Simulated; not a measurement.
# O8Mo2Hg2, r2SCAN: a self-consistent calculation at fixed positions

Program: an electronic-structure code (development build), plane waves with its own PAW datasets. The cell matches entry 2107005 of the Crystallography Open Database, at 1.028 times its volume per atom.

## Input

Lengths are in Å, energies in eV and positions fractional. Keys for the starting density, mixing and convergence are left out.

```yaml
crystal:
  lattice:
    - [5.69255222, 3.05516785, 0.0]
    - [5.69255222, -3.05516785, 0.0]
    - [1.97107017, 0.0, -4.81313818]
  atoms:
    - { symbol: O, position: [0.1888, 0.0076, 0.968] }
    - { symbol: O, position: [0.9924, 0.8112, 0.532] }
    - { symbol: O, position: [0.8112, 0.9924, 0.032] }
    - { symbol: O, position: [0.0076, 0.1888, 0.468] }
    - { symbol: O, position: [0.4782, 0.75, 0.5312] }
    - { symbol: O, position: [0.25, 0.5218, 0.9688] }
    - { symbol: O, position: [0.5218, 0.25, 0.4688] }
    - { symbol: O, position: [0.75, 0.4782, 0.0312] }
    - { symbol: Mo, position: [0.18801, 0.81199, 0.75] }
    - { symbol: Mo, position: [0.81199, 0.18801, 0.25] }
    - { symbol: Hg, position: [0.5, 0.0, 0.0] }
    - { symbol: Hg, position: [0.0, 0.5, 0.5] }
kpoints:
  mp_grid: { grid: [4, 4, 4], shift: [0.0, 0.0, 0.0] }
magnetization:
  spin_polarized: false
scf:
  occupations: { method: fermi_dirac }
  lower_state_search: "off"
hamiltonian:
  pseudopotentials: { kind: paw }
  xc: r2scan
basis:
  ecutwfc: 500
```

## Result

- Free energy: -42137.5679 eV per cell, -3511.4640 eV per atom (its zero depends on the PAW datasets)
- Energy extrapolated to zero smearing: -42137.5679 eV per cell
- Valence electrons: 116
- k-points at the start of the run: 24
- Spin: not polarised

Electrons near each atom are the smooth valence density's integral over a sphere (radii in Å: O 0.95, Mo 1.40, Hg 1.40). The spheres may overlap, only waves up to 11 Å⁻¹ are summed, and the values aren't ionic charges.

| Atom | Electrons |
|---|---|
| O 1 | 5.75 |
| O 2 | 5.75 |
| O 3 | 5.75 |
| O 4 | 5.75 |
| O 5 | 5.72 |
| O 6 | 5.72 |
| O 7 | 5.72 |
| O 8 | 5.72 |
| Mo 9 | 13.85 |
| Mo 10 | 13.85 |
| Hg 11 | 18.57 |
| Hg 12 | 18.57 |

Long-wave Fourier components of the smooth valence density, as its integral over the cell times exp(-iG·r), in electrons:

| h k l | d, Å | Re | Im |
|---|---|---|---|
| 0 1 0 | 5.286 | 12.5 | 0.00 |
| 1 0 0 | 5.286 | 12.5 | 0.00 |
| 1 1 0 | 5.268 | -1.37 | 0.00 |
| 0 1 1 | 3.953 | 4.78 | 0.00 |
| 1 0 1 | 3.953 | -4.78 | 0.00 |
| 0 1 -1 | 3.263 | 41.7 | 0.00 |
| 1 0 -1 | 3.263 | -41.7 | 0.00 |
| 1 2 1 | 3.069 | -39.5 | 0.00 |
| 2 1 1 | 3.069 | 39.5 | 0.00 |
| 1 -1 0 | 3.055 | -31.1 | 0.00 |
| 1 2 0 | 3.045 | 7.93 | 0.00 |
| 2 1 0 | 3.045 | 7.93 | 0.00 |
| 0 2 0 | 2.643 | 14.9 | 0.00 |
| 2 0 0 | 2.643 | 14.9 | 0.00 |

This state isn't known to be the ground state.
